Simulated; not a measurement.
# O4Sn2, r2SCAN: a self-consistent calculation at fixed positions

Program: an electronic-structure code (development build), plane waves with its own PAW datasets. The cell matches entry 1534785 of the Crystallography Open Database, at 1.030 times its volume per atom.

## Input

Lengths are in Å, energies in eV and positions fractional. Keys for the starting density, mixing and convergence are left out.

```yaml
crystal:
  lattice:
    - [4.79180522, 0.0, 0.0]
    - [0.0, 4.79180522, 0.0]
    - [0.0, 0.0, 3.22408843]
  atoms:
    - { symbol: O, position: [0.3057, 0.3057, 0.0] }
    - { symbol: O, position: [0.1943, 0.8057, 0.5] }
    - { symbol: O, position: [0.6943, 0.6943, 0.0] }
    - { symbol: O, position: [0.8057, 0.1943, 0.5] }
    - { symbol: Sn, position: [0.0, 0.0, 0.0] }
    - { symbol: Sn, position: [0.5, 0.5, 0.5] }
kpoints:
  mp_grid: { grid: [4, 4, 6], shift: [0.5, 0.5, 0.5] }
magnetization:
  spin_polarized: false
scf:
  occupations: { method: fermi_dirac, width: 0.0108 }
  lower_state_search: "off"
hamiltonian:
  pseudopotentials: { kind: paw }
  xc: r2scan
basis:
  ecutwfc: 500
```

## Result

- Free energy: -14352.4070 eV per cell, -2392.0678 eV per atom (its zero depends on the PAW datasets)
- Energy extrapolated to zero smearing: -14352.4070 eV per cell
- Valence electrons: 52
- k-points at the start of the run: 9
- Spin: not polarised

Electrons near each atom are the smooth valence density's integral over a sphere (radii in Å: O 0.95, Sn 1.40). The spheres may overlap, only waves up to 11 Å⁻¹ are summed, and the values aren't ionic charges.

| Atom | Electrons |
|---|---|
| O 1 | 5.79 |
| O 2 | 5.79 |
| O 3 | 5.79 |
| O 4 | 5.79 |
| Sn 5 | 12.57 |
| Sn 6 | 12.57 |

Long-wave Fourier components of the smooth valence density, as its integral over the cell times exp(-iG·r), in electrons:

| h k l | d, Å | Re | Im |
|---|---|---|---|
| 1 1 0 | 3.388 | 19.7 | 0.00 |
| 1 -1 0 | 3.388 | 19.7 | 0.00 |
| 0 1 1 | 2.675 | 8.83 | 0.00 |
| 0 1 -1 | 2.675 | 8.83 | 0.00 |
| 1 0 1 | 2.675 | 8.83 | 0.00 |
| 1 0 -1 | 2.675 | 8.83 | 0.00 |
| 0 2 0 | 2.396 | 1.72 | 0.00 |
| 2 0 0 | 2.396 | 1.72 | 0.00 |
| 1 1 1 | 2.336 | -13.1 | 0.00 |
| 1 1 -1 | 2.336 | -13.1 | 0.00 |
| 1 -1 1 | 2.336 | 13.1 | 0.00 |
| 1 -1 -1 | 2.336 | 13.1 | 0.00 |
| 1 2 0 | 2.143 | 8.11 | 0.00 |
| 1 -2 0 | 2.143 | -8.11 | 0.00 |

This state isn't known to be the ground state.
